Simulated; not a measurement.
# PbK2Cl6, a composed functional: a self-consistent calculation at fixed positions

Program: an electronic-structure code (development build), plane waves with its own PAW datasets. The cell is a known structure type with other elements put in, at an estimated volume. It was generated, and needn't be a real material.

## Input

Lengths are in Å, energies in eV and positions fractional. Keys for the starting density, mixing and convergence are left out.

```yaml
crystal:
  lattice:
    - [0.0, 5.059247, 5.059247]
    - [5.059247, 0.0, 5.059247]
    - [5.059247, 5.059247, 0.0]
  atoms:
    - { symbol: Pb, position: [0.0, 0.0, 0.0] }
    - { symbol: K, position: [0.25, 0.25, 0.25] }
    - { symbol: K, position: [0.75, 0.75, 0.75] }
    - { symbol: Cl, position: [0.755, 0.245, 0.245] }
    - { symbol: Cl, position: [0.245, 0.755, 0.245] }
    - { symbol: Cl, position: [0.245, 0.755, 0.755] }
    - { symbol: Cl, position: [0.755, 0.245, 0.755] }
    - { symbol: Cl, position: [0.245, 0.245, 0.755] }
    - { symbol: Cl, position: [0.755, 0.755, 0.245] }
kpoints:
  mp_grid: { grid: [2, 2, 2], shift: [0, 0, 0] }
magnetization:
  spin_polarized: false
scf:
  occupations: { method: fermi_dirac, width: 0.055 }
hamiltonian:
  pseudopotentials: { kind: paw }
  xc:
    exchange: pbe
    correlation: pbe
    exx: [{ coeff: 0.233, omega: 0.635 }, { coeff: 0.067 }]
basis:
  ecutwfc: 420
```

## Result

The hybrid ran on the mesh above. Its free energy and density were then corrected to a 3×3×3 mesh, by adding the change that a PBE run showed between the two meshes.

- Free energy: -21477.8241 eV per cell, -2386.4249 eV per atom (its zero depends on the PAW datasets)
- Valence electrons: 74
- k-points at the start of the run: 3
- Spin: not polarised

Electrons near each atom are the smooth valence density's integral over a sphere (radii in Å: Pb 1.40, K 1.40, Cl 1.28). The spheres may overlap, only waves up to 11 Å⁻¹ are summed, and the values aren't ionic charges.

| Atom | Electrons |
|---|---|
| Pb 1 | 12.08 |
| K 2 | 7.78 |
| K 3 | 7.78 |
| Cl 4 | 6.22 |
| Cl 5 | 6.22 |
| Cl 6 | 6.22 |
| Cl 7 | 6.22 |
| Cl 8 | 6.22 |
| Cl 9 | 6.22 |

Long-wave Fourier components of the smooth valence density, as its integral over the cell times exp(-iG·r), in electrons:

| h k l | d, Å | Re | Im |
|---|---|---|---|
| 0 0 1 | 5.842 | 12.5 | 0.00 |
| 0 1 0 | 5.842 | 12.5 | 0.00 |
| 1 0 0 | 5.842 | 12.5 | 0.00 |
| 1 1 1 | 5.842 | 12.5 | 0.00 |
| 0 1 1 | 5.059 | 7.90 | 0.00 |
| 1 0 1 | 5.059 | 7.90 | 0.00 |
| 1 1 0 | 5.059 | 7.90 | 0.00 |
| 0 1 -1 | 3.577 | 11.4 | 0.00 |
| 1 0 -1 | 3.577 | 11.4 | 0.00 |
| 1 1 2 | 3.577 | 11.4 | 0.00 |
| 1 2 1 | 3.577 | 11.4 | 0.00 |
| 1 -1 0 | 3.577 | 11.4 | 0.00 |
| 2 1 1 | 3.577 | 11.4 | 0.00 |
| 0 1 2 | 3.051 | 7.29 | 0.00 |

This state isn't known to be the ground state.
